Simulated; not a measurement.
# Br4PdRb2, a composed functional: a self-consistent calculation at fixed positions

Program: an electronic-structure code (development build), plane waves with its own PAW datasets. The cell is a known structure type with other elements put in, then strained and with its atoms displaced. It was generated, and needn't be a real material.

## Input

Lengths are in Å, energies in eV and positions fractional. Keys for the starting density, mixing and convergence are left out.

```yaml
crystal:
  lattice:
    - [7.618071, -0.049015, -0.005162]
    - [-0.049015, 7.383179, 0.019354]
    - [-0.003002, 0.011256, 4.559094]
  atoms:
    - { symbol: Br, position: [0.199989, 0.224325, 0.011584] }
    - { symbol: Br, position: [0.75699, 0.223548, 0.977394] }
    - { symbol: Br, position: [0.792326, 0.782925, 0.975136] }
    - { symbol: Br, position: [0.209873, 0.757501, 0.045269] }
    - { symbol: Pd, position: [0.029928, 0.016817, 0.970529] }
    - { symbol: Rb, position: [0.506684, 0.995727, 0.571977] }
    - { symbol: Rb, position: [0.984373, 0.472398, 0.511966] }
kpoints:
  mp_grid: { grid: [3, 3, 4], shift: [0.0, 0.0, 0.5] }
magnetization:
  spin_polarized: false
scf:
  occupations: { method: fermi_dirac }
  lower_state_search: "off"
hamiltonian:
  pseudopotentials: { kind: paw }
  xc:
    exchange: { pbe: { weight: 1.0, kappa: 0.817, mu: 0.2116 } }
    correlation: pbe
basis:
  ecutwfc: 420
```

## Result

- Free energy: -24615.6734 eV per cell, -3516.5248 eV per atom (its zero depends on the PAW datasets)
- Energy extrapolated to zero smearing: -24615.6728 eV per cell
- Valence electrons: 64
- k-points at the start of the run: 18
- Spin: not polarised

Electrons near each atom are the smooth valence density's integral over a sphere (radii in Å: Br 1.40, Pd 1.40, Rb 1.40). The spheres may overlap, only waves up to 11 Å⁻¹ are summed, and the values aren't ionic charges.

| Atom | Electrons |
|---|---|
| Br 1 | 6.76 |
| Br 2 | 6.10 |
| Br 3 | 6.14 |
| Br 4 | 6.14 |
| Pd 5 | 17.79 |
| Rb 6 | 7.46 |
| Rb 7 | 7.47 |

Long-wave Fourier components of the smooth valence density, as its integral over the cell times exp(-iG·r), in electrons:

| h k l | d, Å | Re | Im |
|---|---|---|---|
| 1 0 0 | 7.618 | 21.7 | -1.70 |
| 0 1 0 | 7.383 | 20.2 | -2.79 |
| 1 -1 0 | 5.336 | 2.25 | -0.29 |
| 1 1 0 | 5.267 | 2.59 | -4.45 |
| 0 0 1 | 4.559 | 21.8 | 5.59 |
| 1 0 -1 | 3.914 | 18.5 | -3.22 |
| 1 0 1 | 3.910 | 13.9 | -2.65 |
| 0 1 1 | 3.888 | 17.2 | 3.82 |
| 0 1 -1 | 3.870 | 15.0 | -5.31 |
| 2 0 0 | 3.809 | 8.67 | -6.31 |
| 0 2 0 | 3.691 | 8.09 | -1.31 |
| 1 -1 -1 | 3.474 | 22.4 | -2.25 |
| 1 -1 1 | 3.458 | 21.7 | -1.04 |
| 1 1 1 | 3.452 | 22.1 | -2.33 |

This state isn't known to be the ground state.
